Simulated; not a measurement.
# As2EuMn2, r2SCAN: a self-consistent calculation at fixed positions

Program: an electronic-structure code (development build), plane waves with its own PAW datasets. The cell matches entry 1525184 of the Crystallography Open Database, at 1.019 times its volume per atom.

## Input

Lengths are in Å, energies in eV and positions fractional. Keys for the starting density, mixing and convergence are left out.

```yaml
crystal:
  lattice:
    - [2.15671, 3.735531, 0.0]
    - [-2.15671, 3.735531, 0.0]
    - [0.0, 0.0, 7.269527]
  atoms:
    - { symbol: As, position: [0.3333, 0.3334, 0.26] }
    - { symbol: As, position: [0.6667, 0.6666, 0.74] }
    - { symbol: Eu, position: [0.0, 0.0, 0.0] }
    - { symbol: Mn, position: [0.3333, 0.3334, 0.62] }
    - { symbol: Mn, position: [0.6667, 0.6666, 0.38] }
kpoints:
  mp_grid: { grid: [5, 5, 3], shift: [0.0, 0.0, 0.5] }
magnetization:
  spin_polarized: false
scf:
  occupations: { method: fermi_dirac }
  lower_state_search: standard
hamiltonian:
  pseudopotentials: { kind: paw }
  xc: r2scan
basis:
  ecutwfc: 500
```

## Result

- Free energy: -26309.1383 eV per cell, -5261.8277 eV per atom (its zero depends on the PAW datasets)
- Energy extrapolated to zero smearing: -26308.9406 eV per cell
- Valence electrons: 77
- k-points at the start of the run: 24
- Spin: not polarised

Electrons near each atom are the smooth valence density's integral over a sphere (radii in Å: As 1.40, Eu 1.40, Mn 1.40). The spheres may overlap, only waves up to 11 Å⁻¹ are summed, and the values aren't ionic charges.

| Atom | Electrons |
|---|---|
| As 1 | 14.12 |
| As 2 | 14.12 |
| Eu 3 | 14.64 |
| Mn 4 | 14.13 |
| Mn 5 | 14.13 |

Long-wave Fourier components of the smooth valence density, as its integral over the cell times exp(-iG·r), in electrons:

| h k l | d, Å | Re | Im |
|---|---|---|---|
| 0 0 1 | 7.269 | -7.09 | 0.00 |
| 0 1 0 | 3.736 | -11.8 | 0.00 |
| 1 1 0 | 3.736 | -11.7 | 0.00 |
| 1 0 0 | 3.736 | -11.7 | 0.00 |
| 0 0 2 | 3.635 | -9.86 | 0.00 |
| 0 1 1 | 3.322 | 13.6 | 0.00 |
| 0 1 -1 | 3.322 | 24.6 | 0.00 |
| 1 1 1 | 3.322 | 24.5 | 0.00 |
| 1 1 -1 | 3.322 | 13.6 | 0.00 |
| 1 0 1 | 3.322 | 13.6 | 0.00 |
| 1 0 -1 | 3.322 | 24.5 | 0.00 |
| 0 1 2 | 2.605 | 2.54 | 0.00 |
| 0 1 -2 | 2.605 | 31.1 | 0.00 |
| 1 0 2 | 2.605 | 2.53 | 0.00 |

This state isn't known to be the ground state.
